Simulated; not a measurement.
# Ni2Br4, a composed functional: a self-consistent calculation at fixed positions

Program: an electronic-structure code (development build), plane waves with its own PAW datasets. The cell is a slab in vacuum. It was generated, and needn't be a real material.

## Input

Lengths are in Å, energies in eV and positions fractional. Keys for the starting density, mixing and convergence are left out.

```yaml
crystal:
  lattice:
    - [3.718396, 0.0, 0.0]
    - [-1.784156, -6.151635, 0.0]
    - [0.0, 0.0, 22.47940444]
  atoms:
    - { symbol: Ni, position: [0.587923, 0.089862, 0.48412354] }
    - { symbol: Ni, position: [0.140223, 0.192349, 0.6218761] }
    - { symbol: Br, position: [0.972521, 0.826636, 0.44790994] }
    - { symbol: Br, position: [0.508959, 0.931147, 0.58960789] }
    - { symbol: Br, position: [0.688329, 0.253105, 0.3781239] }
    - { symbol: Br, position: [0.213704, 0.348272, 0.51757703] }
kpoints:
  mp_grid: { grid: [5, 3, 1], shift: [0.0, 0.0, 0.0] }
magnetization:
  spin_polarized: false
scf:
  occupations: { method: fermi_dirac, width: 0.0123 }
  lower_state_search: "off"
hamiltonian:
  pseudopotentials: { kind: paw }
  xc: { exchange: { slater: 0.49, pbe: 0.51 }, correlation: pbe }
efield:
  axis: 3
  dipole_correction: true
  amplitude: -0.138
basis:
  ecutwfc: 420
```

## Result

- Free energy: -22461.9128 eV per cell, -3743.6521 eV per atom (its zero depends on the PAW datasets)
- Energy extrapolated to zero smearing: -22461.9063 eV per cell
- Valence electrons: 64
- k-points at the start of the run: 8
- Spin: not polarised

Electrons near each atom are the smooth valence density's integral over a sphere (radii in Å: Ni 1.38, Br 1.40). The spheres may overlap, only waves up to 11 Å⁻¹ are summed, and the values aren't ionic charges.

| Atom | Electrons |
|---|---|
| Ni 1 | 17.26 |
| Ni 2 | 17.10 |
| Br 3 | 5.91 |
| Br 4 | 6.01 |
| Br 5 | 5.84 |
| Br 6 | 6.00 |

Long-wave Fourier components of the smooth valence density, as the integral over the cell of the density times exp(-iG·r), in electrons:

| h k l | d, Å | Re | Im |
|---|---|---|---|
| 0 0 1 | 22.479 | -54.9 | 8.02 |
| 0 0 2 | 11.240 | 32.6 | -10.8 |
| 0 0 3 | 7.493 | -9.28 | 6.17 |
| 0 1 0 | 6.152 | 24.3 | -27.2 |
| 0 1 1 | 5.934 | -14.8 | 26.0 |
| 0 1 -1 | 5.934 | -28.3 | 17.5 |
| 0 0 4 | 5.620 | -3.88 | 4.12 |
| 0 1 2 | 5.396 | 4.69 | -14.2 |
| 0 1 -2 | 5.396 | 24.6 | -3.56 |
| 0 1 3 | 4.755 | 0.72 | -1.38 |
| 0 1 -3 | 4.755 | -14.9 | -5.33 |
| 0 0 5 | 4.496 | 2.93 | -15.0 |
| 0 1 4 | 4.149 | 0.80 | 12.3 |
| 0 1 -4 | 4.149 | 3.72 | 3.31 |

This state isn't known to be the ground state. Spin polarisation was switched off, and a magnetic state may lie much lower.
